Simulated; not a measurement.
# Mn3ZnN, PBE: a self-consistent calculation at fixed positions

Program: an electronic-structure code (development build), plane waves with its own PAW datasets. The cell is strained, with displaced atoms. It was generated, and needn't be a real material.

## Input

Lengths are in Å, energies in eV and positions fractional. Keys for the starting density, mixing and convergence are left out.

```yaml
crystal:
  lattice:
    - [3.905059, -0.029943, 0.003105]
    - [-0.029943, 3.926192, 0.005688]
    - [0.003105, 0.005688, 3.857647]
  atoms:
    - { symbol: Mn, position: [0.997061, 0.47682, 0.498426], spin: 4.5, spin_axis: [1.0, 0.0, 0.0] }
    - { symbol: Mn, position: [0.503093, 0.004887, 0.509874], spin: 4.5, spin_axis: [-0.5, 0.86602, 0.0] }
    - { symbol: Mn, position: [0.48851, 0.499894, 0.999435], spin: 4.5, spin_axis: [-0.49999, -0.86603, 0.0] }
    - { symbol: Zn, position: [0.003012, 0.005917, 0.989301] }
    - { symbol: "N", position: [0.501432, 0.515693, 0.496004] }
kpoints:
  mp_grid: { grid: [5, 5, 5], shift: [0.0, 0.5, 0.5] }
magnetization:
  noncollinear: true
  spin_orbit: false
scf:
  occupations: { method: gaussian, width: 0.0106 }
hamiltonian:
  pseudopotentials: { kind: paw }
  xc: pbe
basis:
  ecutwfc: 420
```

## Result

- Free energy: -15400.7073 eV per cell, -3080.1415 eV per atom (its zero depends on the PAW datasets)
- Energy extrapolated to zero smearing: -15400.7071 eV per cell
- Valence electrons: 62
- k-points at the start of the run: 63
- Spin: spinor wavefunctions
- Total spin moment of the cell: about (-0.1, 0.1, 0.0) μB

Electrons near each atom are the smooth valence density's integral over a sphere (radii in Å: Mn 1.40, Zn 1.40, N 1.02). The spheres may overlap, only waves up to 11 Å⁻¹ are summed, and the values aren't ionic charges. The spin moments are the program's own, under a smooth weight round each atom that overlaps its neighbours', so an atom can show some of a neighbour's spin and they needn't add up to the total.

| Atom | Electrons | Spin moment (x, y, z), μB |
|---|---|---|
| Mn 1 | 14.91 | 2.49, 0.06, 0.00 |
| Mn 2 | 14.89 | -1.29, 2.11, 0.00 |
| Mn 3 | 14.95 | -1.33, -2.04, 0.00 |
| Zn 4 | 11.46 | 0.00, 0.00, 0.00 |
| N 5 | 5.21 | -0.02, -0.01, 0.00 |

Long-wave Fourier components of the smooth valence density, as its integral over the cell times exp(-iG·r), in electrons:

| h k l | d, Å | Re | Im |
|---|---|---|---|
| 0 1 0 | 3.926 | -6.09 | -2.09 |
| 1 0 0 | 3.905 | -6.18 | -0.56 |
| 0 0 1 | 3.858 | -6.16 | 1.21 |
| 1 -1 0 | 2.790 | 1.34 | 2.30 |
| 0 1 1 | 2.756 | 1.20 | 2.41 |
| 1 1 0 | 2.748 | 1.38 | -1.20 |
| 0 1 -1 | 2.748 | 1.13 | -0.18 |
| 1 0 1 | 2.747 | 1.27 | -1.39 |
| 1 0 -1 | 2.742 | 1.27 | -1.15 |
| 1 -1 -1 | 2.262 | 29.6 | -0.47 |
| 1 -1 1 | 2.260 | 29.6 | -0.48 |
| 1 1 1 | 2.241 | 29.3 | 1.44 |
| 1 1 -1 | 2.235 | 29.2 | 1.44 |
| 0 2 0 | 1.963 | 30.0 | 0.79 |

This state isn't known to be the ground state.
